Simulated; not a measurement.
# Mn2Cr2F10, r2SCAN: a self-consistent calculation at fixed positions

Program: an electronic-structure code (development build), plane waves with its own PAW datasets. The cell is a slab in vacuum. It was generated, and needn't be a real material.

## Input

Lengths are in Å, energies in eV and positions fractional. Keys for the starting density, mixing and convergence are left out.

```yaml
crystal:
  lattice:
    - [5.437038, 0.0, 0.0]
    - [2.531407, -6.743625, 0.0]
    - [0.0, 0.0, 21.07222061]
  atoms:
    - { symbol: Mn, position: [0.732151, 0.915114, 0.58305614] }
    - { symbol: Mn, position: [0.64929, 0.437233, 0.59662533] }
    - { symbol: Cr, position: [0.084492, 0.080313, 0.47343074] }
    - { symbol: Cr, position: [0.077418, 0.582644, 0.47189562] }
    - { symbol: F, position: [0.037239, 0.834464, 0.48978346] }
    - { symbol: F, position: [0.148431, 0.302512, 0.45399919] }
    - { symbol: F, position: [0.869751, 0.164199, 0.54631096] }
    - { symbol: F, position: [0.84274, 0.606976, 0.53654167] }
    - { symbol: F, position: [0.298185, 0.979334, 0.40337467] }
    - { symbol: F, position: [0.346031, 0.554552, 0.40823314] }
    - { symbol: F, position: [0.776202, 0.158652, 0.42328589] }
    - { symbol: F, position: [0.349727, 0.51699, 0.53739477] }
    - { symbol: F, position: [0.40235, 0.991625, 0.51764995] }
    - { symbol: F, position: [0.81175, 0.63669, 0.40795971] }
kpoints:
  mp_grid: { grid: [4, 3, 1], shift: [0.5, 0.5, 0.0] }
magnetization:
  spin_polarized: false
scf:
  occupations: { method: fermi_dirac, width: 0.0771 }
  lower_state_search: "off"
hamiltonian:
  pseudopotentials: { kind: paw }
  xc: r2scan
efield:
  axis: 3
  dipole_correction: true
  amplitude: 0.16
basis:
  ecutwfc: 500
```

## Result

- Free energy: -22659.6276 eV per cell, -1618.5448 eV per atom (its zero depends on the PAW datasets)
- Energy extrapolated to zero smearing: -22659.4306 eV per cell
- Valence electrons: 128
- k-points at the start of the run: 6
- Spin: not polarised

Electrons near each atom are the smooth valence density's integral over a sphere (radii in Å: Mn 1.40, Cr 1.40, F 0.96). The spheres may overlap, only waves up to 11 Å⁻¹ are summed, and the values aren't ionic charges.

| Atom | Electrons |
|---|---|
| Mn 1 | 13.74 |
| Mn 2 | 13.94 |
| Cr 3 | 14.65 |
| Cr 4 | 14.42 |
| F 5 | 6.81 |
| F 6 | 6.76 |
| F 7 | 6.74 |
| F 8 | 6.75 |
| F 9 | 6.61 |
| F 10 | 6.59 |
| F 11 | 6.61 |
| F 12 | 6.73 |
| F 13 | 6.72 |
| F 14 | 6.59 |

Long-wave Fourier components of the smooth valence density, as its integral over the cell times exp(-iG·r), in electrons:

| h k l | d, Å | Re | Im |
|---|---|---|---|
| 0 0 1 | 21.072 | -117 | -0.47 |
| 0 0 2 | 10.536 | 86.4 | 1.32 |
| 0 0 3 | 7.024 | -47.4 | -2.46 |
| 0 1 0 | 6.744 | -1.76 | 3.36 |
| 0 1 1 | 6.423 | 1.25 | -4.47 |
| 0 1 -1 | 6.423 | 0.14 | -1.48 |
| 0 1 2 | 5.680 | 1.79 | 4.13 |
| 0 1 -2 | 5.680 | 2.13 | -0.04 |
| 0 0 4 | 5.268 | 11.1 | 3.45 |
| 1 0 0 | 5.090 | 17.8 | 7.19 |
| 1 1 0 | 4.993 | 4.61 | 1.45 |
| 1 0 1 | 4.948 | -35.8 | -12.1 |
| 1 0 -1 | 4.948 | -2.31 | 3.97 |
| 0 1 3 | 4.865 | -6.48 | -2.58 |

This state isn't known to be the ground state.
